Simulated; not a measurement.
# BaMoP2O8C, r2SCAN: a self-consistent calculation at fixed positions

Program: an electronic-structure code (development build), plane waves with its own PAW datasets. The cell is a crystal's, with a point defect. It was generated, and needn't be a real material.

## Input

Lengths are in Å, energies in eV and positions fractional. Keys for the starting density, mixing and convergence are left out.

```yaml
crystal:
  lattice:
    - [4.204769, 2.708214, 0.005247]
    - [4.210066, -2.716458, 0.017557]
    - [0.64557, 0.017521, -8.030774]
  atoms:
    - { symbol: Ba, position: [0.999583, 0.999823, 0.994835] }
    - { symbol: Mo, position: [0.000585, 0.999534, 0.504799] }
    - { symbol: P, position: [0.625412, 0.635576, 0.709292] }
    - { symbol: P, position: [0.370523, 0.378291, 0.287795] }
    - { symbol: O, position: [0.289335, 0.762715, 0.687084] }
    - { symbol: O, position: [0.241101, 0.703207, 0.314745] }
    - { symbol: O, position: [0.713604, 0.229681, 0.315783] }
    - { symbol: O, position: [0.753298, 0.291222, 0.681287] }
    - { symbol: O, position: [0.770267, 0.77047, 0.557149] }
    - { symbol: O, position: [0.230619, 0.245374, 0.446463] }
    - { symbol: O, position: [0.690412, 0.68201, 0.883703] }
    - { symbol: O, position: [0.313333, 0.307869, 0.107953] }
    - { symbol: C, position: [0.693266, 0.590209, 0.377975] }
kpoints:
  mp_grid: { grid: [4, 4, 3], shift: [0.5, 0.5, 0.5] }
magnetization:
  spin_polarized: false
scf:
  occupations: { method: gaussian, width: 0.0667 }
  lower_state_search: "off"
hamiltonian:
  pseudopotentials: { kind: paw }
  xc: r2scan
basis:
  ecutwfc: 500
```

## Result

- Free energy: -17250.7627 eV per cell, -1326.9817 eV per atom (its zero depends on the PAW datasets)
- Energy extrapolated to zero smearing: -17250.7506 eV per cell
- Valence electrons: 86
- k-points at the start of the run: 24
- Spin: not polarised

Electrons near each atom are the smooth valence density's integral over a sphere (radii in Å: Ba 1.40, Mo 1.40, P 1.39, O 0.95, C 1.06). The spheres may overlap, only waves up to 11 Å⁻¹ are summed, and the values aren't ionic charges.

| Atom | Electrons |
|---|---|
| Ba 1 | 7.27 |
| Mo 2 | 12.88 |
| P 3 | 9.05 |
| P 4 | 8.93 |
| O 5 | 5.93 |
| O 6 | 5.95 |
| O 7 | 5.90 |
| O 8 | 5.89 |
| O 9 | 5.89 |
| O 10 | 5.83 |
| O 11 | 5.89 |
| O 12 | 5.81 |
| C 13 | 3.17 |

Long-wave Fourier components of the smooth valence density, as its integral over the cell times exp(-iG·r), in electrons:

| h k l | d, Å | Re | Im |
|---|---|---|---|
| 0 0 1 | 8.032 | -20.3 | -1.55 |
| 0 1 0 | 4.560 | 4.53 | 1.65 |
| 1 0 0 | 4.551 | 6.30 | 2.81 |
| 1 1 0 | 4.195 | 16.5 | -1.92 |
| 1 0 1 | 4.040 | -17.8 | -1.27 |
| 0 1 1 | 4.032 | -17.3 | 1.02 |
| 0 0 2 | 4.016 | 5.95 | 2.23 |
| 0 1 -1 | 3.902 | 7.15 | -3.10 |
| 1 0 -1 | 3.884 | 5.02 | -2.80 |
| 1 1 1 | 3.842 | 4.63 | 2.23 |
| 1 1 -1 | 3.606 | -19.8 | 0.31 |
| 1 0 2 | 3.082 | 11.3 | -1.04 |
| 0 1 2 | 3.073 | 11.3 | -3.62 |
| 1 1 2 | 3.020 | -4.21 | -0.41 |

This state isn't known to be the ground state.
